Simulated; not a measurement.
# Nb4Mn4, a composed functional +U: a self-consistent calculation at fixed positions

Program: an electronic-structure code (development build), plane waves with its own PAW datasets. The cell is a known structure type with other elements put in, at an estimated volume. It was generated, and needn't be a real material.

## Input

Lengths are in Å, energies in eV and positions fractional. Keys for the starting density, mixing and convergence are left out.

```yaml
crystal:
  lattice:
    - [5.50426538, 0.0, 0.0]
    - [0.0, 3.53182001, 0.0]
    - [0.0, 0.0, 6.12343728]
  atoms:
    - { symbol: Nb, position: [0.2745, 0.25, 0.9184] }
    - { symbol: Nb, position: [0.2255, 0.75, 0.4184] }
    - { symbol: Nb, position: [0.7745, 0.25, 0.5816] }
    - { symbol: Nb, position: [0.7255, 0.75, 0.0816] }
    - { symbol: Mn, position: [0.9953, 0.25, 0.2229] }
    - { symbol: Mn, position: [0.5047, 0.75, 0.7229] }
    - { symbol: Mn, position: [0.4953, 0.25, 0.2771] }
    - { symbol: Mn, position: [0.0047, 0.75, 0.7771] }
kpoints:
  mp_grid: { grid: [3, 5, 3], shift: [0.5, 0.5, 0.0] }
magnetization:
  spin_polarized: false
scf:
  occupations: { method: methfessel_paxton, width: 0.0201 }
  lower_state_search: "off"
hamiltonian:
  pseudopotentials: { kind: paw }
  xc: { exchange: { rpbe: 0.3, pbe: 0.7 }, correlation: lda }
  hubbard:
    projectors: all-electron-ortho-atomic
    sites: [{ species: Mn, l: d, u_eff: 2.47 }]
basis:
  ecutwfc: 420
```

## Result

- Free energy: -34091.3223 eV per cell, -4261.4153 eV per atom (its zero depends on the PAW datasets)
- Energy extrapolated to zero smearing: -34091.3222 eV per cell
- Valence electrons: 112
- k-points at the start of the run: 12
- Spin: not polarised

Electrons near each atom are the smooth valence density's integral over a sphere (radii in Å: Nb 1.40, Mn 1.40). The spheres may overlap, only waves up to 11 Å⁻¹ are summed, and the values aren't ionic charges.

| Atom | Electrons |
|---|---|
| Nb 1 | 11.69 |
| Nb 2 | 11.69 |
| Nb 3 | 11.69 |
| Nb 4 | 11.69 |
| Mn 5 | 15.30 |
| Mn 6 | 15.30 |
| Mn 7 | 15.30 |
| Mn 8 | 15.30 |

Eigenvalues of the Hubbard occupation matrices (for one spin):

- Mn 5 3d: 0.46 0.49 0.51 0.79 0.79
- Mn 6 3d: 0.46 0.49 0.51 0.79 0.79
- Mn 7 3d: 0.46 0.49 0.51 0.79 0.79
- Mn 8 3d: 0.46 0.49 0.51 0.79 0.79

Long-wave Fourier components of the smooth valence density, as its integral over the cell times exp(-iG·r), in electrons:

| h k l | d, Å | Re | Im |
|---|---|---|---|
| 1 0 1 | 4.094 | 3.41 | 0.00 |
| 1 0 -1 | 4.094 | 3.41 | 0.00 |
| 0 0 2 | 3.062 | -25.7 | 0.00 |
| 0 1 1 | 3.059 | -28.3 | 0.00 |
| 0 1 -1 | 3.059 | 28.3 | 0.00 |
| 2 0 0 | 2.752 | 16.1 | 0.00 |
| 1 0 2 | 2.676 | 20.5 | 0.00 |
| 1 0 -2 | 2.676 | -20.5 | 0.00 |
| 1 1 1 | 2.674 | -20.3 | 0.00 |
| 1 1 -1 | 2.674 | -20.3 | 0.00 |
| 1 -1 1 | 2.674 | 20.3 | 0.00 |
| 1 -1 -1 | 2.674 | 20.3 | 0.00 |
| 2 0 1 | 2.510 | -1.09 | 0.00 |
| 2 0 -1 | 2.510 | 1.09 | 0.00 |

This state isn't known to be the ground state.
